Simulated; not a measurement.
# Sb4Ru2Pr2, PBE: a self-consistent calculation at fixed positions

Program: an electronic-structure code (development build), plane waves with its own PAW datasets. The cell is a known structure type with other elements put in, then strained and with its atoms displaced. It was generated, and needn't be a real material.

## Input

Lengths are in Å, energies in eV and positions fractional. Keys for the starting density, mixing and convergence are left out.

```yaml
crystal:
  lattice:
    - [4.311619, -0.002791, -0.012852]
    - [-0.002791, 4.316947, 0.003475]
    - [-0.03034, 0.008204, 10.293242]
  atoms:
    - { symbol: Sb, position: [0.252834, 0.271679, 0.663287] }
    - { symbol: Sb, position: [0.717921, 0.709525, 0.372664] }
    - { symbol: Ru, position: [0.796237, 0.206374, 0.983346] }
    - { symbol: Ru, position: [0.271563, 0.722477, 0.022728] }
    - { symbol: Pr, position: [0.269501, 0.234209, 0.246937] }
    - { symbol: Pr, position: [0.730747, 0.756806, 0.719205] }
    - { symbol: Sb, position: [0.787264, 0.244852, 0.49971] }
    - { symbol: Sb, position: [0.247525, 0.757796, 0.51677] }
kpoints:
  mp_grid: { grid: [4, 4, 2], shift: [0.5, 0.0, 0.5] }
magnetization:
  spin_polarized: false
scf:
  occupations: { method: fermi_dirac }
  lower_state_search: "off"
hamiltonian:
  pseudopotentials: { kind: paw }
  xc: pbe
basis:
  ecutwfc: 420
```

## Result

- Free energy: -51552.6036 eV per cell, -6444.0755 eV per atom (its zero depends on the PAW datasets)
- Energy extrapolated to zero smearing: -51552.1456 eV per cell
- Valence electrons: 118
- k-points at the start of the run: 16
- Spin: not polarised

Electrons near each atom are the smooth valence density's integral over a sphere (radii in Å: Sb 1.40, Ru 1.40, Pr 1.40). The spheres may overlap, only waves up to 11 Å⁻¹ are summed, and the values aren't ionic charges.

| Atom | Electrons |
|---|---|
| Sb 1 | 13.56 |
| Sb 2 | 13.66 |
| Ru 3 | 14.58 |
| Ru 4 | 14.61 |
| Pr 5 | 10.45 |
| Pr 6 | 10.63 |
| Sb 7 | 13.75 |
| Sb 8 | 13.75 |

Long-wave Fourier components of the smooth valence density, as its integral over the cell times exp(-iG·r), in electrons:

| h k l | d, Å | Re | Im |
|---|---|---|---|
| 0 0 1 | 10.293 | -17.2 | 2.64 |
| 0 0 2 | 5.146 | 25.8 | -6.16 |
| 0 1 0 | 4.317 | -1.06 | 0.10 |
| 1 0 0 | 4.312 | 0.16 | -0.93 |
| 1 0 -1 | 3.985 | 1.06 | -5.56 |
| 0 1 1 | 3.983 | 5.97 | -2.18 |
| 0 1 -1 | 3.979 | -0.17 | -4.08 |
| 1 0 1 | 3.968 | 0.78 | -1.53 |
| 0 0 3 | 3.431 | 21.2 | -3.15 |
| 1 0 -2 | 3.315 | 28.3 | 4.92 |
| 0 1 2 | 3.310 | -6.57 | 4.01 |
| 0 1 -2 | 3.305 | 9.94 | 4.76 |
| 1 0 2 | 3.295 | -17.0 | 4.03 |
| 1 -1 0 | 3.053 | -6.00 | 10.3 |

This state isn't known to be the ground state.
